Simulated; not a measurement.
# Zr2SON, r2SCAN0: a self-consistent calculation at fixed positions

Program: an electronic-structure code (development build), plane waves with its own PAW datasets. The cell is a crystal's, with a point defect. It was generated, and needn't be a real material.

## Input

Lengths are in Å, energies in eV and positions fractional. Keys for the starting density, mixing and convergence are left out.

```yaml
crystal:
  lattice:
    - [1.812084, 3.157185, 0.017639]
    - [-1.675734, 3.078464, -0.022491]
    - [0.071376, -0.004982, 6.276404]
  atoms:
    - { symbol: Zr, position: [0.661685, 0.648348, 0.308376] }
    - { symbol: Zr, position: [0.3939, 0.313929, 0.761402] }
    - { symbol: S, position: [0.070412, 0.983167, 0.975176] }
    - { symbol: O, position: [0.668161, 0.618978, 0.619182] }
    - { symbol: "N", position: [0.396591, 0.263649, 0.407378] }
kpoints:
  mp_grid: { grid: [4, 4, 2], shift: [0, 0, 0] }
magnetization:
  spin_polarized: false
scf:
  occupations: { method: fermi_dirac }
hamiltonian:
  pseudopotentials: { kind: paw }
  xc: r2scan0
basis:
  ecutwfc: 500
```

## Result

The hybrid ran on the mesh above. Its free energy and density were then corrected to a 6×6×3 mesh, by adding the change that an r2SCAN run showed between the two meshes.

- Free energy: -10253.9183 eV per cell, -2050.7837 eV per atom (its zero depends on the PAW datasets)
- Valence electrons: 41
- k-points at the start of the run: 20
- Spin: not polarised

Electrons near each atom are the smooth valence density's integral over a sphere (radii in Å: Zr 1.40, S 1.32, O 0.95, N 1.02). The spheres may overlap, only waves up to 11 Å⁻¹ are summed, and the values aren't ionic charges.

| Atom | Electrons |
|---|---|
| Zr 1 | 10.52 |
| Zr 2 | 10.38 |
| S 3 | 5.79 |
| O 4 | 5.92 |
| N 5 | 5.15 |

Long-wave Fourier components of the smooth valence density, as its integral over the cell times exp(-iG·r), in electrons:

| h k l | d, Å | Re | Im |
|---|---|---|---|
| 0 0 1 | 6.275 | -5.98 | 2.71 |
| 0 0 2 | 3.138 | -6.15 | 4.76 |
| 1 1 0 | 3.115 | -4.15 | -2.10 |
| 1 0 0 | 3.101 | -10.7 | 1.97 |
| 0 1 0 | 2.985 | -6.72 | -0.95 |
| 1 0 1 | 2.801 | 10.7 | -5.20 |
| 1 1 -1 | 2.793 | 10.4 | 1.02 |
| 1 1 1 | 2.788 | -0.17 | 3.25 |
| 1 0 -1 | 2.759 | 2.53 | -2.73 |
| 0 1 -1 | 2.718 | 0.86 | -0.24 |
| 0 1 1 | 2.674 | 10.2 | -1.78 |
| 1 0 2 | 2.227 | 7.44 | -2.59 |
| 1 1 -2 | 2.213 | 6.01 | 0.31 |
| 1 1 2 | 2.208 | -0.81 | -1.94 |

This state isn't known to be the ground state.
